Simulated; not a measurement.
# P2S2U2, HSE06: a self-consistent calculation at fixed positions

Program: an electronic-structure code (development build), plane waves with its own PAW datasets. The cell matches entry 9008344 of the Crystallography Open Database, at 1.010 times its volume per atom.

## Input

Lengths are in Å, energies in eV and positions fractional. Keys for the starting density, mixing and convergence are left out.

```yaml
crystal:
  lattice:
    - [3.825434, 0.0, 0.0]
    - [0.0, 3.825434, 0.0]
    - [0.0, 0.0, 8.007025]
  atoms:
    - { symbol: P, position: [0.0, 0.0, 0.0] }
    - { symbol: P, position: [0.5, 0.5, 0.0] }
    - { symbol: S, position: [0.5, 0.0, 0.65] }
    - { symbol: S, position: [0.0, 0.5, 0.35] }
    - { symbol: U, position: [0.5, 0.0, 0.265], spin: 2.0 }
    - { symbol: U, position: [0.0, 0.5, 0.735], spin: 2.0 }
kpoints:
  mp_grid: { grid: [3, 3, 1], shift: [0, 0, 0] }
magnetization:
  spin_polarized: true
scf:
  occupations: { method: cold, width: 0.0121 }
hamiltonian:
  pseudopotentials: { kind: paw }
  xc: hse06
basis:
  ecutwfc: 420
```

## Result

The hybrid ran on the mesh above. Its free energy and density were then corrected to a 5×5×3 mesh, by adding the change that a PBE run showed between the two meshes.

- Free energy: -31506.0412 eV per cell, -5251.0069 eV per atom (its zero depends on the PAW datasets)
- Valence electrons: 50
- k-points at the start of the run: 3
- Spin: collinear
- Total spin moment of the cell: about 4.3 μB

Electrons near each atom are the smooth valence density's integral over a sphere (radii in Å: P 1.39, S 1.32, U 1.40). The spheres may overlap, only waves up to 11 Å⁻¹ are summed, and the values aren't ionic charges. The spin moments are the program's own, from other spheres that don't overlap.

| Atom | Electrons | Spin moment, μB |
|---|---|---|
| P 1 | 4.63 | -0.07 |
| P 2 | 4.63 | -0.07 |
| S 3 | 5.52 | -0.05 |
| S 4 | 5.52 | -0.05 |
| U 5 | 10.87 | 1.89 |
| U 6 | 10.87 | 1.89 |

Long-wave Fourier components of the smooth valence density, as the integral over the cell of the density times exp(-iG·r), in electrons:

| h k l | d, Å | Re | Im |
|---|---|---|---|
| 0 0 1 | 8.007 | 0.22 | 0.00 |
| 0 0 2 | 4.003 | -12.4 | 0.00 |
| 0 1 1 | 3.452 | 0.00 | -8.03 |
| 0 1 -1 | 3.452 | 0.00 | 8.03 |
| 1 0 1 | 3.452 | 0.00 | 8.03 |
| 1 0 -1 | 3.452 | 0.00 | -8.03 |
| 0 1 2 | 2.766 | 0.00 | -2.69 |
| 0 1 -2 | 2.766 | 0.00 | 2.69 |
| 1 0 2 | 2.766 | 0.00 | 2.69 |
| 1 0 -2 | 2.766 | 0.00 | -2.69 |
| 1 1 0 | 2.705 | -10.5 | 0.00 |
| 1 -1 0 | 2.705 | -10.5 | 0.00 |
| 0 0 3 | 2.669 | 8.73 | 0.00 |
| 1 1 1 | 2.563 | 5.37 | 0.00 |

This state isn't known to be the ground state. The atoms' spin moments are those before the correction to the finer mesh. An open f shell has many self-consistent states, and a run often ends in a higher one.
